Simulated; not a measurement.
# SiGa2F3Mn3, r2SCAN +U: a self-consistent calculation at fixed positions

Program: an electronic-structure code (development build), plane waves with its own PAW datasets. The cell is a known structure type with other elements put in, at an estimated volume. It was generated, and needn't be a real material.

## Input

Lengths are in Å, energies in eV and positions fractional. Keys for the starting density, mixing and convergence are left out.

```yaml
crystal:
  lattice:
    - [3.1282094, 5.41821653, 0.0]
    - [-3.1282094, 5.41821653, 0.0]
    - [0.0, 0.0, 3.81482358]
  atoms:
    - { symbol: Si, position: [0.0, 0.0, 0.5] }
    - { symbol: Ga, position: [0.3333, 0.3334, 0.0] }
    - { symbol: Ga, position: [0.6667, 0.6666, 0.0] }
    - { symbol: F, position: [0.569, 0.431, 0.5] }
    - { symbol: F, position: [0.431, 0.0, 0.5] }
    - { symbol: F, position: [0.0, 0.569, 0.5] }
    - { symbol: Mn, position: [0.261, 0.739, 0.0] }
    - { symbol: Mn, position: [0.739, 0.0, 0.0] }
    - { symbol: Mn, position: [0.0, 0.261, 0.0] }
kpoints:
  mp_grid: { grid: [4, 4, 5], shift: [0.0, 0.0, 0.5] }
magnetization:
  spin_polarized: false
scf:
  occupations: { method: fermi_dirac }
  lower_state_search: "off"
hamiltonian:
  pseudopotentials: { kind: paw }
  xc: r2scan
  hubbard:
    projectors: all-electron-ortho-atomic
    sites: [{ species: Mn, l: d, u_eff: 5.58 }]
basis:
  ecutwfc: 500
```

## Result

- Free energy: -22339.2674 eV per cell, -2482.1408 eV per atom (its zero depends on the PAW datasets)
- Energy extrapolated to zero smearing: -22339.1960 eV per cell
- Valence electrons: 96
- k-points at the start of the run: 21
- Spin: not polarised

Electrons near each atom are the smooth valence density's integral over a sphere (radii in Å: Si 1.40, Ga 1.40, F 0.96, Mn 1.40). The spheres may overlap, only waves up to 11 Å⁻¹ are summed, and the values aren't ionic charges.

| Atom | Electrons |
|---|---|
| Si 1 | 3.24 |
| Ga 2 | 12.02 |
| Ga 3 | 12.02 |
| F 4 | 6.66 |
| F 5 | 6.65 |
| F 6 | 6.66 |
| Mn 7 | 14.38 |
| Mn 8 | 14.38 |
| Mn 9 | 14.38 |

Eigenvalues of the Hubbard occupation matrices (for one spin):

- Mn 7 3d: 0.05 0.09 0.87 0.93 0.97
- Mn 8 3d: 0.05 0.09 0.87 0.93 0.97
- Mn 9 3d: 0.05 0.09 0.87 0.93 0.97

Long-wave Fourier components of the smooth valence density, as its integral over the cell times exp(-iG·r), in electrons:

| h k l | d, Å | Re | Im |
|---|---|---|---|
| 0 1 0 | 5.418 | -2.56 | 0.00 |
| 1 0 0 | 5.418 | -2.55 | 0.00 |
| 1 1 0 | 5.418 | -2.55 | 0.00 |
| 0 0 1 | 3.815 | 35.6 | 0.00 |
| 1 2 0 | 3.128 | 1.09 | 13.8 |
| 1 -1 0 | 3.128 | 1.09 | 13.8 |
| 2 1 0 | 3.128 | 1.09 | -13.8 |
| 0 1 1 | 3.119 | 3.45 | 0.00 |
| 0 1 -1 | 3.119 | 3.45 | 0.00 |
| 1 0 1 | 3.119 | 3.46 | 0.00 |
| 1 0 -1 | 3.119 | 3.46 | 0.00 |
| 1 1 1 | 3.119 | 3.46 | 0.00 |
| 1 1 -1 | 3.119 | 3.46 | 0.00 |
| 0 2 0 | 2.709 | -5.38 | 0.00 |

A later search on this cell and these settings reached a state 12 meV per atom lower, so the state above isn't the ground state.
